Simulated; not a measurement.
# Pt4CaGeLi2, PBE: a self-consistent calculation at fixed positions

Program: an electronic-structure code (development build), plane waves with its own PAW datasets. The cell is a known structure type with other elements put in, at an estimated volume. It was generated, and needn't be a real material.

## Input

Lengths are in Å, energies in eV and positions fractional. Keys for the starting density, mixing and convergence are left out.

```yaml
crystal:
  lattice:
    - [-2.838419, 2.838419, 3.641193]
    - [2.838419, -2.838419, 3.641193]
    - [2.838419, 2.838419, -3.641193]
  atoms:
    - { symbol: Pt, position: [0.348, 0.348, 0.398] }
    - { symbol: Pt, position: [0.652, 0.05, 0.0] }
    - { symbol: Pt, position: [0.95, 0.95, 0.602] }
    - { symbol: Pt, position: [0.05, 0.652, 0.0] }
    - { symbol: Ca, position: [0.5, 0.5, 0.0] }
    - { symbol: Ge, position: [0.0, 0.0, 0.0] }
    - { symbol: Li, position: [0.75, 0.25, 0.5] }
    - { symbol: Li, position: [0.25, 0.75, 0.5] }
kpoints:
  mp_grid: { grid: [4, 4, 5], shift: [0.0, 0.0, 0.0] }
magnetization:
  spin_polarized: false
scf:
  occupations: { method: fermi_dirac }
  lower_state_search: "off"
hamiltonian:
  pseudopotentials: { kind: paw }
  xc: pbe
basis:
  ecutwfc: 420
```

## Result

- Free energy: -56602.6249 eV per cell, -7075.3281 eV per atom (its zero depends on the PAW datasets)
- Energy extrapolated to zero smearing: -56602.6074 eV per cell
- Valence electrons: 102
- k-points at the start of the run: 27
- Spin: not polarised

Electrons near each atom are the smooth valence density's integral over a sphere (radii in Å: Pt 1.40, Ca 1.40, Ge 1.40, Li 1.40). The spheres may overlap, only waves up to 11 Å⁻¹ are summed, and the values aren't ionic charges.

| Atom | Electrons |
|---|---|
| Pt 1 | 17.62 |
| Pt 2 | 17.62 |
| Pt 3 | 17.62 |
| Pt 4 | 17.62 |
| Ca 5 | 8.88 |
| Ge 6 | 17.80 |
| Li 7 | 4.59 |
| Li 8 | 4.59 |

Long-wave Fourier components of the smooth valence density, as its integral over the cell times exp(-iG·r), in electrons:

| h k l | d, Å | Re | Im |
|---|---|---|---|
| 0 1 0 | 4.477 | 14.8 | 0.00 |
| 0 1 -1 | 4.477 | 14.8 | 0.00 |
| 1 0 0 | 4.477 | 14.8 | 0.00 |
| 1 0 -1 | 4.477 | 14.8 | 0.00 |
| 0 0 1 | 4.014 | 19.0 | 0.00 |
| 1 -1 0 | 4.014 | 19.0 | 0.00 |
| 1 1 -1 | 3.641 | -2.03 | 0.00 |
| 1 -1 1 | 2.838 | -14.6 | 0.00 |
| 1 -1 -1 | 2.838 | -14.6 | 0.00 |
| 0 2 -1 | 2.697 | 16.7 | -33.7 |
| 1 1 0 | 2.697 | 16.7 | 33.7 |
| 1 1 -2 | 2.697 | 16.7 | 33.7 |
| 2 0 -1 | 2.697 | 16.7 | -33.7 |
| 0 1 1 | 2.397 | -1.25 | 15.7 |

This state isn't known to be the ground state.
